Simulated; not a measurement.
# Cm2Cl6, a composed functional: a self-consistent calculation at fixed positions

Program: an electronic-structure code (development build), plane waves with its own PAW datasets. The cell is strained, with displaced atoms. It was generated, and needn't be a real material.

## Input

Lengths are in Å, energies in eV and positions fractional. Keys for the starting density, mixing and convergence are left out.

```yaml
crystal:
  lattice:
    - [3.950553, 6.54751, -0.179339]
    - [-3.568131, 6.326719, -0.228404]
    - [0.027845, -0.133598, 4.022265]
  atoms:
    - { symbol: Cm, position: [0.302839, 0.368632, 0.254957] }
    - { symbol: Cm, position: [0.656321, 0.688461, 0.729866] }
    - { symbol: Cl, position: [0.383984, 0.934251, 0.232299] }
    - { symbol: Cl, position: [0.061425, 0.320719, 0.745009] }
    - { symbol: Cl, position: [0.666569, 0.398531, 0.246729] }
    - { symbol: Cl, position: [0.596304, 0.092065, 0.745821] }
    - { symbol: Cl, position: [0.904329, 0.715324, 0.235733] }
    - { symbol: Cl, position: [0.307138, 0.57974, 0.71149] }
kpoints:
  mp_grid: { grid: [3, 3, 5], shift: [0.5, 0.5, 0.0] }
magnetization:
  spin_polarized: false
scf:
  occupations: { method: cold, width: 0.2827 }
hamiltonian:
  pseudopotentials: { kind: paw }
  xc: { exchange: r2scan, correlation: pbe }
basis:
  ecutwfc: 500
```

## Result

- Free energy: -38903.7723 eV per cell, -4862.9715 eV per atom (its zero depends on the PAW datasets)
- Energy extrapolated to zero smearing: -38903.7500 eV per cell
- Valence electrons: 78
- k-points at the start of the run: 23
- Spin: not polarised

Electrons near each atom are the smooth valence density's integral over a sphere (radii in Å: Cm 1.40, Cl 1.28). The spheres may overlap, only waves up to 11 Å⁻¹ are summed, and the values aren't ionic charges.

| Atom | Electrons |
|---|---|
| Cm 1 | 15.42 |
| Cm 2 | 15.27 |
| Cl 3 | 6.31 |
| Cl 4 | 6.29 |
| Cl 5 | 6.30 |
| Cl 6 | 6.31 |
| Cl 7 | 6.31 |
| Cl 8 | 6.47 |

Long-wave Fourier components of the smooth valence density, as its integral over the cell times exp(-iG·r), in electrons:

| h k l | d, Å | Re | Im |
|---|---|---|---|
| 1 0 0 | 6.656 | -17.5 | -1.55 |
| 1 1 0 | 6.418 | -19.2 | 2.48 |
| 0 1 0 | 6.319 | -19.2 | 1.65 |
| 0 0 1 | 4.016 | -2.26 | -0.20 |
| 2 1 0 | 3.817 | 13.1 | 1.06 |
| 1 -1 0 | 3.754 | 13.4 | 6.00 |
| 1 2 0 | 3.626 | 10.7 | -6.77 |
| 1 1 -1 | 3.509 | -12.4 | 1.57 |
| 1 0 -1 | 3.468 | 14.1 | 1.74 |
| 0 1 -1 | 3.462 | 12.4 | -2.73 |
| 1 0 1 | 3.409 | -11.7 | -1.51 |
| 2 0 0 | 3.328 | -11.0 | -2.90 |
| 0 1 1 | 3.321 | -8.39 | 1.08 |
| 1 1 1 | 3.308 | 11.6 | -1.63 |

This state isn't known to be the ground state.
